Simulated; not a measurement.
# I2, r2SCAN: a self-consistent calculation at fixed positions

Program: an electronic-structure code (development build), plane waves with its own PAW datasets. The system is an isolated atom, molecule or cluster in a periodic box.

## Input

Lengths are in Å, energies in eV and positions fractional. Keys for the starting density, mixing and convergence are left out.

```yaml
crystal:
  lattice:
    - [12.497479, 0.0, 0.0]
    - [0.0, 10.945537, 0.0]
    - [0.0, 0.0, 12.639356]
  atoms:
    - { symbol: I, position: [0.516626, 0.270061, 0.671202] }
    - { symbol: I, position: [0.662374, 0.270492, 0.470867] }
kpoints:
  mp_grid: { grid: [1, 1, 1], shift: [0.0, 0.0, 0.0] }
magnetization:
  spin_polarized: false
scf:
  occupations: { method: methfessel_paxton, width: 0.0125 }
  lower_state_search: "off"
hamiltonian:
  pseudopotentials: { kind: paw }
  xc: r2scan
basis:
  ecutwfc: 500
```

## Result

- Free energy: -15054.9216 eV per cell, -7527.4608 eV per atom (its zero depends on the PAW datasets)
- Energy extrapolated to zero smearing: -15054.9216 eV per cell
- Valence electrons: 34
- k-points at the start of the run: 1
- Spin: not polarised

Electrons near each atom are the smooth valence density's integral over a sphere (radii in Å: I 1.40). The spheres may overlap, only waves up to 11 Å⁻¹ are summed, and the values aren't ionic charges.

| Atom | Electrons |
|---|---|
| I 1 | 14.89 |
| I 2 | 14.89 |

Long-wave Fourier components of the smooth valence density, as its integral over the cell times exp(-iG·r), in electrons:

| h k l | d, Å | Re | Im |
|---|---|---|---|
| 0 0 1 | 12.639 | -24.0 | 11.5 |
| 1 0 0 | 12.498 | -24.9 | 15.7 |
| 0 1 0 | 10.945 | -4.11 | -32.1 |
| 1 0 1 | 8.887 | 16.6 | -26.3 |
| 1 0 -1 | 8.887 | 14.8 | -1.72 |
| 0 1 1 | 8.274 | 13.8 | 21.3 |
| 0 1 -1 | 8.274 | -7.94 | 24.0 |
| 1 1 0 | 8.234 | 17.8 | 21.6 |
| 1 -1 0 | 8.234 | -11.8 | -25.4 |
| 1 1 1 | 6.899 | -26.9 | -12.5 |
| 1 1 -1 | 6.899 | -3.41 | -13.7 |
| 1 -1 1 | 6.899 | 22.9 | 18.9 |
| 1 -1 -1 | 6.899 | -0.16 | 14.2 |
| 0 0 2 | 6.320 | 5.80 | -7.19 |

This state isn't known to be the ground state.
